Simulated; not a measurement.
# GeP, a composed functional: a self-consistent calculation at fixed positions

Program: an electronic-structure code (development build), plane waves with its own PAW datasets. The cell is a known structure type with other elements put in, then strained and with its atoms displaced. It was generated, and needn't be a real material.

## Input

Lengths are in Å, energies in eV and positions fractional. Keys for the starting density, mixing and convergence are left out.

```yaml
crystal:
  lattice:
    - [0.090367, 3.591353, -0.034198]
    - [3.526401, 0.090367, -0.016494]
    - [1.821221, 1.867475, -2.758169]
  atoms:
    - { symbol: Ge, position: [0.936488, 0.001547, 0.953601] }
    - { symbol: P, position: [0.399123, 0.393369, 0.161978] }
kpoints:
  mp_grid: { grid: [6, 6, 7], shift: [0.0, 0.0, 0.5] }
magnetization:
  spin_polarized: false
scf:
  occupations: { method: fermi_dirac, width: 0.02 }
  lower_state_search: "off"
hamiltonian:
  pseudopotentials: { kind: paw }
  xc: { exchange: pbe, correlation: vwn5 }
basis:
  ecutwfc: 420
```

## Result

- Free energy: -5101.4417 eV per cell, -2550.7208 eV per atom (its zero depends on the PAW datasets)
- Energy extrapolated to zero smearing: -5101.4413 eV per cell
- Valence electrons: 19
- k-points at the start of the run: 128
- Spin: not polarised

Electrons near each atom are the smooth valence density's integral over a sphere (radii in Å: Ge 1.40, P 1.39). The spheres may overlap, only waves up to 11 Å⁻¹ are summed, and the values aren't ionic charges.

| Atom | Electrons |
|---|---|
| Ge 1 | 13.25 |
| P 2 | 4.81 |

Long-wave Fourier components of the smooth valence density, as its integral over the cell times exp(-iG·r), in electrons:

| h k l | d, Å | Re | Im |
|---|---|---|---|
| 1 0 1 | 3.025 | 5.79 | 6.86 |
| 1 0 0 | 2.973 | 7.42 | 2.66 |
| 0 1 1 | 2.973 | 7.56 | 3.29 |
| 0 1 0 | 2.949 | 8.20 | -1.18 |
| 0 0 1 | 2.732 | 9.58 | 1.32 |
| 1 1 1 | 2.580 | 8.06 | 5.91 |
| 1 -1 0 | 2.452 | 8.91 | 3.35 |
| 1 1 2 | 1.895 | 4.04 | 5.65 |
| 1 1 0 | 1.857 | 6.37 | 2.72 |
| 1 -1 1 | 1.831 | 5.18 | 4.29 |
| 1 -1 -1 | 1.819 | 6.69 | 0.85 |
| 2 0 1 | 1.794 | 3.12 | 5.92 |
| 0 2 1 | 1.762 | 6.31 | 1.76 |
| 1 0 2 | 1.637 | 3.41 | 4.97 |

This state isn't known to be the ground state.
